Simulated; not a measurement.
# Cu2Si2Sm2, r2SCAN: a self-consistent calculation at fixed positions

Program: an electronic-structure code (development build), plane waves with its own PAW datasets. The cell matches entry 1542216 of the Crystallography Open Database, at 1.012 times its volume per atom.

## Input

Lengths are in Å, energies in eV and positions fractional. Keys for the starting density, mixing and convergence are left out.

```yaml
crystal:
  lattice:
    - [4.20151314, 0.0, 0.0]
    - [-2.10075657, 3.63862081, 0.0]
    - [0.0, 0.0, 7.69926027]
  atoms:
    - { symbol: Cu, position: [0.3333, 0.6667, 0.25] }
    - { symbol: Cu, position: [0.6666, 0.3333, 0.75] }
    - { symbol: Si, position: [0.3333, 0.6667, 0.75] }
    - { symbol: Si, position: [0.6666, 0.3333, 0.25] }
    - { symbol: Sm, position: [0.0, 0.0, 0.0] }
    - { symbol: Sm, position: [0.0, 0.0, 0.5] }
kpoints:
  mp_grid: { grid: [5, 5, 3], shift: [0.0, 0.0, 0.0] }
magnetization:
  spin_polarized: false
scf:
  occupations: { method: cold, width: 0.1083 }
hamiltonian:
  pseudopotentials: { kind: paw }
  xc: r2scan
basis:
  ecutwfc: 500
```

## Result

- Free energy: -31050.2164 eV per cell, -5175.0361 eV per atom (its zero depends on the PAW datasets)
- Energy extrapolated to zero smearing: -31050.2446 eV per cell
- Valence electrons: 78
- k-points at the start of the run: 18
- Spin: not polarised

Electrons near each atom are the smooth valence density's integral over a sphere (radii in Å: Cu 1.40, Si 1.40, Sm 1.40). The spheres may overlap, only waves up to 11 Å⁻¹ are summed, and the values aren't ionic charges.

| Atom | Electrons |
|---|---|
| Cu 1 | 18.74 |
| Cu 2 | 18.74 |
| Si 3 | 3.45 |
| Si 4 | 3.45 |
| Sm 5 | 13.66 |
| Sm 6 | 13.66 |

Long-wave Fourier components of the smooth valence density, as its integral over the cell times exp(-iG·r), in electrons:

| h k l | d, Å | Re | Im |
|---|---|---|---|
| 0 0 2 | 3.850 | -14.6 | 0.00 |
| 0 1 0 | 3.639 | 2.91 | 0.00 |
| 1 0 0 | 3.639 | 2.89 | -0.01 |
| 1 -1 0 | 3.639 | 2.89 | -0.01 |
| 0 1 1 | 3.290 | 23.8 | 0.00 |
| 0 1 -1 | 3.290 | -23.8 | 0.00 |
| 1 0 1 | 3.290 | -23.8 | -0.01 |
| 1 0 -1 | 3.290 | 23.8 | 0.01 |
| 1 -1 1 | 3.290 | 23.8 | 0.01 |
| 1 -1 -1 | 3.290 | -23.8 | -0.01 |
| 0 1 2 | 2.644 | 29.5 | 0.00 |
| 0 1 -2 | 2.644 | 29.5 | 0.00 |
| 1 0 2 | 2.644 | 29.5 | 0.00 |
| 1 0 -2 | 2.644 | 29.5 | 0.00 |

A later search on this cell and these settings reached a state 1.0 meV per atom lower, so the state above isn't the ground state.
